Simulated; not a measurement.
# Mn2Cs2C6N6, r2SCAN: a self-consistent calculation at fixed positions

Program: an electronic-structure code (development build), plane waves with its own PAW datasets. The cell is strained, with displaced atoms. It was generated, and needn't be a real material.

## Input

Lengths are in Å, energies in eV and positions fractional. Keys for the starting density, mixing and convergence are left out.

```yaml
crystal:
  lattice:
    - [0.00375, 5.30859, 5.313635]
    - [5.392013, 0.030063, 5.287322]
    - [5.414699, 5.304963, 0.007377]
  atoms:
    - { symbol: Mn, position: [0.004067, 0.998397, 0.997496] }
    - { symbol: Mn, position: [0.500944, 0.499715, 0.501349] }
    - { symbol: Cs, position: [0.24284, 0.252375, 0.256096] }
    - { symbol: Cs, position: [0.754817, 0.744824, 0.745753] }
    - { symbol: C, position: [0.681394, 0.320297, 0.315927] }
    - { symbol: C, position: [0.316169, 0.684322, 0.314676] }
    - { symbol: C, position: [0.317903, 0.681531, 0.682919] }
    - { symbol: C, position: [0.679956, 0.31688, 0.686348] }
    - { symbol: C, position: [0.3203, 0.313407, 0.68501] }
    - { symbol: C, position: [0.682478, 0.683232, 0.31934] }
    - { symbol: "N", position: [0.794831, 0.208855, 0.209627] }
    - { symbol: "N", position: [0.205495, 0.799488, 0.202236] }
    - { symbol: "N", position: [0.202991, 0.794549, 0.795721] }
    - { symbol: "N", position: [0.796659, 0.204372, 0.791984] }
    - { symbol: "N", position: [0.202456, 0.207888, 0.792328] }
    - { symbol: "N", position: [0.790804, 0.792866, 0.208955] }
kpoints:
  mp_grid: { grid: [3, 3, 3], shift: [0.5, 0.5, 0.5] }
magnetization:
  spin_polarized: false
scf:
  occupations: { method: fermi_dirac }
  lower_state_search: "off"
hamiltonian:
  pseudopotentials: { kind: paw }
  xc: r2scan
basis:
  ecutwfc: 500
```

## Result

- Free energy: -22999.7786 eV per cell, -1437.4862 eV per atom (its zero depends on the PAW datasets)
- Energy extrapolated to zero smearing: -22999.6177 eV per cell
- Valence electrons: 102
- k-points at the start of the run: 14
- Spin: not polarised

Electrons near each atom are the smooth valence density's integral over a sphere (radii in Å: Mn 1.40, Cs 1.40, C 1.06, N 1.02). The spheres may overlap, only waves up to 11 Å⁻¹ are summed, and the values aren't ionic charges.

| Atom | Electrons |
|---|---|
| Mn 1 | 14.17 |
| Mn 2 | 15.95 |
| Cs 3 | 6.66 |
| Cs 4 | 6.66 |
| C 5 | 4.58 |
| C 6 | 4.56 |
| C 7 | 4.41 |
| C 8 | 4.60 |
| C 9 | 4.56 |
| C 10 | 4.69 |
| N 11 | 5.30 |
| N 12 | 5.31 |
| N 13 | 5.21 |
| N 14 | 5.31 |
| N 15 | 5.30 |
| N 16 | 5.36 |

Long-wave Fourier components of the smooth valence density, as its integral over the cell times exp(-iG·r), in electrons:

| h k l | d, Å | Re | Im |
|---|---|---|---|
| 1 1 1 | 6.170 | -1.14 | 0.19 |
| 1 0 0 | 6.164 | -0.64 | -0.21 |
| 0 0 1 | 6.158 | -1.61 | 0.36 |
| 0 1 0 | 6.123 | -1.41 | 0.04 |
| 0 1 1 | 5.401 | 33.4 | 0.36 |
| 1 1 0 | 5.297 | 33.3 | -0.78 |
| 1 0 1 | 5.292 | 33.3 | -0.50 |
| 1 1 2 | 3.789 | 24.5 | 0.04 |
| 1 0 -1 | 3.789 | 24.7 | -0.80 |
| 1 2 1 | 3.775 | 24.5 | 0.22 |
| 1 -1 0 | 3.771 | 24.9 | -0.68 |
| 2 1 1 | 3.756 | 24.6 | -0.64 |
| 0 1 -1 | 3.732 | 24.3 | 0.28 |
| 0 1 2 | 3.251 | -0.39 | 0.94 |

This state isn't known to be the ground state.
